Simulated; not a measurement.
# CoV2Se4, PBE +U: a self-consistent calculation at fixed positions

Program: an electronic-structure code (development build), plane waves with its own PAW datasets. The cell is a known structure type with other elements put in, then strained and with its atoms displaced. It was generated, and needn't be a real material.

## Input

Lengths are in Å, energies in eV and positions fractional. Keys for the starting density, mixing and convergence are left out.

```yaml
crystal:
  lattice:
    - [-0.001116, 3.565048, 0.006176]
    - [6.689536, -1.784625, 0.001922]
    - [2.858993, -0.01075, -5.657334]
  atoms:
    - { symbol: Co, position: [0.002892, 0.99622, 0.021842], spin: 1.5 }
    - { symbol: V, position: [0.735601, 0.445058, 0.341086], spin: 1.0 }
    - { symbol: V, position: [0.357732, 0.536157, 0.679233], spin: 1.0 }
    - { symbol: Se, position: [0.599122, 0.26469, 0.006444] }
    - { symbol: Se, position: [0.474376, 0.745166, 0.926428] }
    - { symbol: Se, position: [0.108071, 0.235386, 0.488078] }
    - { symbol: Se, position: [0.913007, 0.761022, 0.434092] }
kpoints:
  mp_grid: { grid: [5, 3, 3], shift: [0.0, 0.0, 0.0] }
magnetization:
  spin_polarized: true
  magnetic_field: 8.04
scf:
  occupations: { method: fermi_dirac }
hamiltonian:
  pseudopotentials: { kind: paw }
  xc: pbe
  hubbard:
    projectors: all-electron-ortho-atomic
    sites:
      - { species: Co, l: d, u: 6.08, j: 0.4 }
      - { species: V, l: d, u: 6.87, j: 0.82 }
basis:
  ecutwfc: 420
```

## Result

- Free energy: -32818.8622 eV per cell, -4688.4089 eV per atom (its zero depends on the PAW datasets)
- Energy extrapolated to zero smearing: -32818.8180 eV per cell
- Valence electrons: 107
- k-points at the start of the run: 23
- Spin: collinear
- Total spin moment of the cell: about 7.1 μB

Electrons near each atom are the smooth valence density's integral over a sphere (radii in Å: Co 1.39, V 1.40, Se 1.40). The spheres may overlap, only waves up to 11 Å⁻¹ are summed, and the values aren't ionic charges. The spin moments are the program's own, from other spheres that don't overlap.

| Atom | Electrons | Spin moment, μB |
|---|---|---|
| Co 1 | 16.27 | 2.47 |
| V 2 | 12.49 | 1.97 |
| V 3 | 12.29 | 2.21 |
| Se 4 | 15.20 | -0.08 |
| Se 5 | 15.04 | -0.19 |
| Se 6 | 15.42 | -0.18 |
| Se 7 | 15.42 | -0.11 |

Long-wave Fourier components of the smooth valence density, as the integral over the cell of the density times exp(-iG·r), in electrons:

| h k l | d, Å | Re | Im |
|---|---|---|---|
| 0 1 0 | 5.972 | -5.68 | -0.81 |
| 0 0 1 | 5.659 | 3.99 | -2.41 |
| 0 1 1 | 5.538 | 13.9 | -2.69 |
| 1 0 0 | 3.417 | 4.62 | 5.46 |
| 1 -1 0 | 3.415 | 22.4 | -0.85 |
| 0 1 -1 | 3.412 | 24.6 | 3.98 |
| 0 2 1 | 3.332 | 15.2 | 1.81 |
| 0 1 2 | 3.168 | 8.96 | -11.5 |
| 1 -1 -1 | 3.111 | 13.8 | 1.45 |
| 1 0 1 | 3.103 | -5.08 | -10.4 |
| 0 2 0 | 2.986 | -16.8 | 3.11 |
| 0 0 2 | 2.830 | 37.6 | 14.6 |
| 1 0 -1 | 2.775 | -34.0 | 18.2 |
| 0 2 2 | 2.769 | -36.1 | -18.4 |

This state isn't known to be the ground state.
